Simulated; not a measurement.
# Eu2Ba2Te7Sb, PBE: a self-consistent calculation at fixed positions

Program: an electronic-structure code (development build), plane waves with its own PAW datasets. The cell is a crystal's, with a point defect. It was generated, and needn't be a real material.

## Input

Lengths are in Å, energies in eV and positions fractional. Keys for the starting density, mixing and convergence are left out.

```yaml
crystal:
  lattice:
    - [-0.205241, 6.427867, 0.181565]
    - [5.119626, -3.197803, 6.319481]
    - [5.098359, 2.86131, -6.197806]
  atoms:
    - { symbol: Eu, position: [0.361285, 0.503457, 0.779344] }
    - { symbol: Eu, position: [0.656444, 0.521554, 0.213433] }
    - { symbol: Ba, position: [0.111638, 0.86806, 0.704747] }
    - { symbol: Ba, position: [0.922182, 0.105093, 0.278133] }
    - { symbol: Te, position: [0.420649, 0.225792, 0.947787] }
    - { symbol: Sb, position: [0.109285, 0.789346, 0.055548] }
    - { symbol: Te, position: [0.614385, 0.768265, 0.061034] }
    - { symbol: Te, position: [0.902335, 0.221086, 0.952381] }
    - { symbol: Te, position: [0.900546, 0.442024, 0.65547] }
    - { symbol: Te, position: [0.094781, 0.548788, 0.34471] }
    - { symbol: Te, position: [0.39547, 0.226178, 0.442216] }
    - { symbol: Te, position: [0.614212, 0.780311, 0.546417] }
kpoints:
  mp_grid: { grid: [3, 3, 3], shift: [0.0, 0.0, 0.0] }
magnetization:
  spin_polarized: false
scf:
  occupations: { method: fermi_dirac }
  lower_state_search: "off"
hamiltonian:
  pseudopotentials: { kind: paw }
  xc: pbe
basis:
  ecutwfc: 420
```

## Result

- Free energy: -84775.0641 eV per cell, -7064.5887 eV per atom (its zero depends on the PAW datasets)
- Energy extrapolated to zero smearing: -84774.1925 eV per cell
- Valence electrons: 181
- k-points at the start of the run: 14
- Spin: not polarised

Electrons near each atom are the smooth valence density's integral over a sphere (radii in Å: Eu 1.40, Ba 1.40, Te 1.40, Sb 1.40). The spheres may overlap, only waves up to 11 Å⁻¹ are summed, and the values aren't ionic charges.

| Atom | Electrons |
|---|---|
| Eu 1 | 14.67 |
| Eu 2 | 14.73 |
| Ba 3 | 7.39 |
| Ba 4 | 7.41 |
| Te 5 | 14.06 |
| Sb 6 | 13.06 |
| Te 7 | 14.15 |
| Te 8 | 14.06 |
| Te 9 | 14.07 |
| Te 10 | 14.07 |
| Te 11 | 14.11 |
| Te 12 | 14.15 |

Long-wave Fourier components of the smooth valence density, as its integral over the cell times exp(-iG·r), in electrons:

| h k l | d, Å | Re | Im |
|---|---|---|---|
| 0 1 0 | 7.951 | -31.1 | 1.50 |
| 0 0 1 | 7.949 | 12.5 | -2.21 |
| 0 1 -1 | 6.342 | 2.35 | -0.19 |
| 1 0 0 | 5.858 | -5.18 | 2.90 |
| 1 -1 1 | 5.593 | -2.74 | -5.30 |
| 1 -1 0 | 5.592 | 9.80 | -0.71 |
| 1 0 1 | 5.277 | 11.6 | 0.77 |
| 0 1 1 | 5.101 | 18.7 | -2.40 |
| 1 0 -1 | 4.303 | -8.59 | 3.52 |
| 1 1 0 | 4.154 | -6.46 | -1.94 |
| 1 -2 1 | 4.094 | -8.60 | -4.48 |
| 0 2 0 | 3.975 | -22.4 | -1.45 |
| 0 0 2 | 3.975 | 14.0 | -2.10 |
| 1 -1 2 | 3.965 | -2.50 | -2.19 |

This state isn't known to be the ground state.
